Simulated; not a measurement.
# KRh4O8, r2SCAN: a self-consistent calculation at fixed positions

Program: an electronic-structure code (development build), plane waves with its own PAW datasets. The cell is a known structure type with other elements put in, at an estimated volume. It was generated, and needn't be a real material.

## Input

Lengths are in Å, energies in eV and positions fractional. Keys for the starting density, mixing and convergence are left out.

```yaml
crystal:
  lattice:
    - [0.0, 0.0, 3.097548]
    - [4.941561, -4.941561, 1.548774]
    - [4.941561, 4.941561, -1.548774]
  atoms:
    - { symbol: K, position: [0.5, 0.0, 0.0] }
    - { symbol: Rh, position: [0.1664, 0.18473, 0.51753] }
    - { symbol: Rh, position: [0.35113, 0.48247, 0.18472] }
    - { symbol: Rh, position: [0.8336, 0.81527, 0.48247] }
    - { symbol: Rh, position: [0.64887, 0.51753, 0.81528] }
    - { symbol: O, position: [0.5451, 0.2951, 0.3853] }
    - { symbol: O, position: [0.8402, 0.6147, 0.2951] }
    - { symbol: O, position: [0.4549, 0.7049, 0.6147] }
    - { symbol: O, position: [0.1598, 0.3853, 0.7049] }
    - { symbol: O, position: [0.7968, 0.0516, 0.6452] }
    - { symbol: O, position: [0.8484, 0.3548, 0.0516] }
    - { symbol: O, position: [0.2032, 0.9484, 0.3548] }
    - { symbol: O, position: [0.1516, 0.6452, 0.9484] }
kpoints:
  mp_grid: { grid: [6, 3, 3], shift: [0.0, 0.5, 0.5] }
magnetization:
  spin_polarized: false
scf:
  occupations: { method: fermi_dirac }
  lower_state_search: "off"
hamiltonian:
  pseudopotentials: { kind: paw }
  xc: r2scan
basis:
  ecutwfc: 500
```

## Result

- Free energy: -31745.8536 eV per cell, -2441.9887 eV per atom (its zero depends on the PAW datasets)
- Energy extrapolated to zero smearing: -31745.7063 eV per cell
- Valence electrons: 125
- k-points at the start of the run: 28
- Spin: not polarised

Electrons near each atom are the smooth valence density's integral over a sphere (radii in Å: K 1.40, Rh 1.40, O 0.95). The spheres may overlap, only waves up to 11 Å⁻¹ are summed, and the values aren't ionic charges.

| Atom | Electrons |
|---|---|
| K 1 | 7.82 |
| Rh 2 | 16.98 |
| Rh 3 | 16.98 |
| Rh 4 | 16.98 |
| Rh 5 | 16.98 |
| O 6 | 5.77 |
| O 7 | 5.77 |
| O 8 | 5.77 |
| O 9 | 5.77 |
| O 10 | 5.72 |
| O 11 | 5.72 |
| O 12 | 5.72 |
| O 13 | 5.72 |

Long-wave Fourier components of the smooth valence density, as its integral over the cell times exp(-iG·r), in electrons:

| h k l | d, Å | Re | Im |
|---|---|---|---|
| 0 0 1 | 6.988 | -18.3 | 0.00 |
| 0 1 0 | 6.988 | -18.3 | 0.00 |
| 0 1 1 | 4.942 | -23.1 | 0.00 |
| 0 1 -1 | 4.942 | -23.1 | 0.00 |
| 0 0 2 | 3.494 | 10.9 | 0.00 |
| 0 2 0 | 3.494 | 10.9 | 0.00 |
| 0 1 2 | 3.125 | 19.2 | 0.00 |
| 0 1 -2 | 3.125 | 34.9 | 0.00 |
| 0 2 1 | 3.125 | 34.9 | 0.00 |
| 0 2 -1 | 3.125 | 19.2 | 0.00 |
| 1 0 0 | 2.956 | -2.89 | 0.00 |
| 1 0 -1 | 2.956 | -2.89 | 0.00 |
| 1 1 0 | 2.956 | -2.89 | 0.00 |
| 1 1 -1 | 2.956 | -2.89 | 0.00 |

This state isn't known to be the ground state.
